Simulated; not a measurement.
# W2Ag6Se4, revPBE: a self-consistent calculation at fixed positions

Program: an electronic-structure code (development build), plane waves with its own PAW datasets. The cell is a known structure type with other elements put in, at an estimated volume. It was generated, and needn't be a real material.

## Input

Lengths are in Å, energies in eV and positions fractional. Keys for the starting density, mixing and convergence are left out.

```yaml
crystal:
  lattice:
    - [0.0, 4.11105023, 0.0]
    - [7.74906619, -2.05552512, 0.0]
    - [3.23755645, 0.0, -7.77390222]
  atoms:
    - { symbol: W, position: [0.1369, 0.2738, 0.9542] }
    - { symbol: W, position: [0.8631, 0.7262, 0.0458] }
    - { symbol: Ag, position: [0.5903, 0.1806, 0.3615] }
    - { symbol: Ag, position: [0.4097, 0.8194, 0.6385] }
    - { symbol: Se, position: [0.522, 0.044, 0.7704] }
    - { symbol: Se, position: [0.478, 0.956, 0.2296] }
    - { symbol: Ag, position: [0.0566, 0.1132, 0.6005] }
    - { symbol: Ag, position: [0.9434, 0.8868, 0.3995] }
    - { symbol: Se, position: [0.1945, 0.389, 0.3152] }
    - { symbol: Se, position: [0.8055, 0.611, 0.6848] }
    - { symbol: Ag, position: [0.6891, 0.3782, 0.5585] }
    - { symbol: Ag, position: [0.3109, 0.6218, 0.4415] }
kpoints:
  mp_grid: { grid: [5, 3, 3], shift: [0.0, 0.5, 0.0] }
magnetization:
  spin_polarized: false
scf:
  occupations: { method: cold, width: 0.0648 }
  lower_state_search: "off"
hamiltonian:
  pseudopotentials: { kind: paw }
  xc: revpbe
basis:
  ecutwfc: 420
```

## Result

- Free energy: -88241.2585 eV per cell, -7353.4382 eV per atom (its zero depends on the PAW datasets)
- Energy extrapolated to zero smearing: -88241.2600 eV per cell
- Valence electrons: 206
- k-points at the start of the run: 23
- Spin: not polarised

Electrons near each atom are the smooth valence density's integral over a sphere (radii in Å: W 1.40, Ag 1.40, Se 1.40). The spheres may overlap, only waves up to 11 Å⁻¹ are summed, and the values aren't ionic charges.

| Atom | Electrons |
|---|---|
| W 1 | 11.71 |
| W 2 | 11.71 |
| Ag 3 | 18.37 |
| Ag 4 | 18.37 |
| Se 5 | 15.25 |
| Se 6 | 15.25 |
| Ag 7 | 18.42 |
| Ag 8 | 18.42 |
| Se 9 | 15.19 |
| Se 10 | 15.19 |
| Ag 11 | 18.35 |
| Ag 12 | 18.35 |

Long-wave Fourier components of the smooth valence density, as its integral over the cell times exp(-iG·r), in electrons:

| h k l | d, Å | Re | Im |
|---|---|---|---|
| 0 0 1 | 7.774 | -68.6 | 0.00 |
| 0 1 0 | 7.154 | 18.2 | 0.00 |
| 0 1 1 | 6.702 | -2.80 | 0.00 |
| 0 1 -1 | 4.476 | 6.42 | 0.00 |
| 0 1 2 | 4.149 | -5.91 | 0.00 |
| 1 0 0 | 3.951 | -12.5 | 0.00 |
| 1 -1 0 | 3.951 | -12.5 | 0.00 |
| 0 0 2 | 3.887 | 0.04 | 0.00 |
| 0 2 1 | 3.862 | 15.1 | 0.00 |
| 1 0 1 | 3.684 | -3.97 | 0.00 |
| 1 -1 -1 | 3.684 | -3.97 | 0.00 |
| 0 2 0 | 3.577 | -4.55 | 0.00 |
| 1 0 -1 | 3.380 | 19.8 | 0.00 |
| 1 -1 1 | 3.380 | 19.8 | 0.00 |

This state isn't known to be the ground state.
